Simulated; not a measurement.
# Ti2O6Ba2, r2SCAN: a self-consistent calculation at fixed positions

Program: an electronic-structure code (development build), plane waves with its own PAW datasets. The cell matches entry 1525437 of the Crystallography Open Database, at 1.048 times its volume per atom.

## Input

Lengths are in Å, energies in eV and positions fractional. Keys for the starting density, mixing and convergence are left out.

```yaml
crystal:
  lattice:
    - [4.05394914, 4.05394914, 0.0]
    - [4.05394914, -4.05394914, 0.0]
    - [0.0, 0.0, 4.08797327]
  atoms:
    - { symbol: Ti, position: [0.0, 0.5, 0.51] }
    - { symbol: Ti, position: [0.5, 0.0, 0.51] }
    - { symbol: O, position: [0.25, 0.25, 0.479] }
    - { symbol: O, position: [0.75, 0.75, 0.479] }
    - { symbol: O, position: [0.25, 0.75, 0.479] }
    - { symbol: O, position: [0.75, 0.25, 0.479] }
    - { symbol: O, position: [0.0, 0.5, 0.978] }
    - { symbol: O, position: [0.5, 0.0, 0.978] }
    - { symbol: Ba, position: [0.0, 0.0, 0.0] }
    - { symbol: Ba, position: [0.5, 0.5, 0.0] }
kpoints:
  mp_grid: { grid: [3, 3, 5], shift: [0.0, 0.0, 0.5] }
magnetization:
  spin_polarized: false
scf:
  occupations: { method: fermi_dirac, width: 0.0151 }
hamiltonian:
  pseudopotentials: { kind: paw }
  xc: r2scan
basis:
  ecutwfc: 500
```

## Result

- Free energy: -20367.4562 eV per cell, -2036.7456 eV per atom (its zero depends on the PAW datasets)
- Energy extrapolated to zero smearing: -20367.4562 eV per cell
- Valence electrons: 80
- k-points at the start of the run: 9
- Spin: not polarised

Electrons near each atom are the smooth valence density's integral over a sphere (radii in Å: Ti 1.40, O 0.95, Ba 1.40). The spheres may overlap, only waves up to 11 Å⁻¹ are summed, and the values aren't ionic charges.

| Atom | Electrons |
|---|---|
| Ti 1 | 11.46 |
| Ti 2 | 11.46 |
| O 3 | 5.71 |
| O 4 | 5.71 |
| O 5 | 5.71 |
| O 6 | 5.71 |
| O 7 | 5.72 |
| O 8 | 5.72 |
| Ba 9 | 7.40 |
| Ba 10 | 7.40 |

Long-wave Fourier components of the smooth valence density, as its integral over the cell times exp(-iG·r), in electrons:

| h k l | d, Å | Re | Im |
|---|---|---|---|
| 0 0 1 | 4.088 | -17.0 | -0.19 |
| 1 1 0 | 4.054 | -17.0 | 0.00 |
| 1 -1 0 | 4.054 | -17.0 | 0.00 |
| 1 1 1 | 2.878 | 11.3 | -2.14 |
| 1 1 -1 | 2.878 | 11.3 | 2.14 |
| 1 -1 1 | 2.878 | 11.3 | -2.14 |
| 1 -1 -1 | 2.878 | 11.3 | 2.14 |
| 0 2 0 | 2.867 | 11.1 | 0.00 |
| 2 0 0 | 2.867 | 11.1 | 0.00 |
| 0 2 1 | 2.347 | 14.4 | 3.74 |
| 0 2 -1 | 2.347 | 14.4 | -3.74 |
| 2 0 1 | 2.347 | 14.4 | 3.74 |
| 2 0 -1 | 2.347 | 14.4 | -3.74 |
| 0 0 2 | 2.044 | 29.9 | 3.82 |

This state isn't known to be the ground state.
